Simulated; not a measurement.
# P6Cr2K2, a composed functional: a self-consistent calculation at fixed positions

Program: an electronic-structure code (development build), plane waves with its own PAW datasets. The cell is a known structure type with other elements put in, at an estimated volume. It was generated, and needn't be a real material.

## Input

Lengths are in Å, energies in eV and positions fractional. Keys for the starting density, mixing and convergence are left out.

```yaml
crystal:
  lattice:
    - [-0.404345, 6.276431, 0.0]
    - [2.937833, 3.138216, 4.621532]
    - [2.937833, 3.138216, -4.621532]
  atoms:
    - { symbol: P, position: [0.963, 0.239, 0.239] }
    - { symbol: P, position: [0.037, 0.761, 0.761] }
    - { symbol: P, position: [0.5, 0.2305, 0.7695] }
    - { symbol: P, position: [0.5, 0.7695, 0.2305] }
    - { symbol: P, position: [0.442, 0.278, 0.278] }
    - { symbol: P, position: [0.558, 0.722, 0.722] }
    - { symbol: Cr, position: [0.5, 0.5, 0.5] }
    - { symbol: K, position: [0.0, 0.2516, 0.7484] }
    - { symbol: K, position: [0.0, 0.7484, 0.2516] }
    - { symbol: Cr, position: [0.5, 0.0, 0.0] }
kpoints:
  mp_grid: { grid: [4, 4, 4], shift: [0.0, 0.0, 0.0] }
magnetization:
  spin_polarized: false
scf:
  occupations: { method: methfessel_paxton, width: 0.0143 }
  lower_state_search: "off"
hamiltonian:
  pseudopotentials: { kind: paw }
  xc: { exchange: r2scan, correlation: pbe }
basis:
  ecutwfc: 500
```

## Result

- Free energy: -14401.6507 eV per cell, -1440.1651 eV per atom (its zero depends on the PAW datasets)
- Energy extrapolated to zero smearing: -14401.6506 eV per cell
- Valence electrons: 76
- k-points at the start of the run: 24
- Spin: not polarised

Electrons near each atom are the smooth valence density's integral over a sphere (radii in Å: P 1.39, Cr 1.40, K 1.40). The spheres may overlap, only waves up to 11 Å⁻¹ are summed, and the values aren't ionic charges.

| Atom | Electrons |
|---|---|
| P 1 | 4.53 |
| P 2 | 4.53 |
| P 3 | 4.53 |
| P 4 | 4.53 |
| P 5 | 4.66 |
| P 6 | 4.66 |
| Cr 7 | 14.32 |
| K 8 | 7.96 |
| K 9 | 7.96 |
| Cr 10 | 14.38 |

Long-wave Fourier components of the smooth valence density, as its integral over the cell times exp(-iG·r), in electrons:

| h k l | d, Å | Re | Im |
|---|---|---|---|
| 1 0 1 | 5.192 | -0.20 | 0.00 |
| 1 1 0 | 5.192 | -0.20 | 0.00 |
| 0 1 -1 | 4.622 | 16.4 | 0.00 |
| 1 0 0 | 4.585 | -15.9 | 0.00 |
| 1 1 1 | 4.299 | -15.3 | 0.00 |
| 1 1 -1 | 3.255 | -26.4 | 0.00 |
| 1 -1 1 | 3.255 | -26.4 | 0.00 |
| 1 0 2 | 3.148 | -25.8 | 0.00 |
| 1 2 0 | 3.148 | -25.8 | 0.00 |
| 2 1 1 | 3.138 | 26.9 | 0.00 |
| 0 1 1 | 3.134 | 26.2 | 0.00 |
| 1 2 -1 | 2.766 | 1.73 | 0.00 |
| 1 -1 2 | 2.766 | 1.73 | 0.00 |
| 0 1 -2 | 2.765 | -1.14 | 0.00 |

This state isn't known to be the ground state.
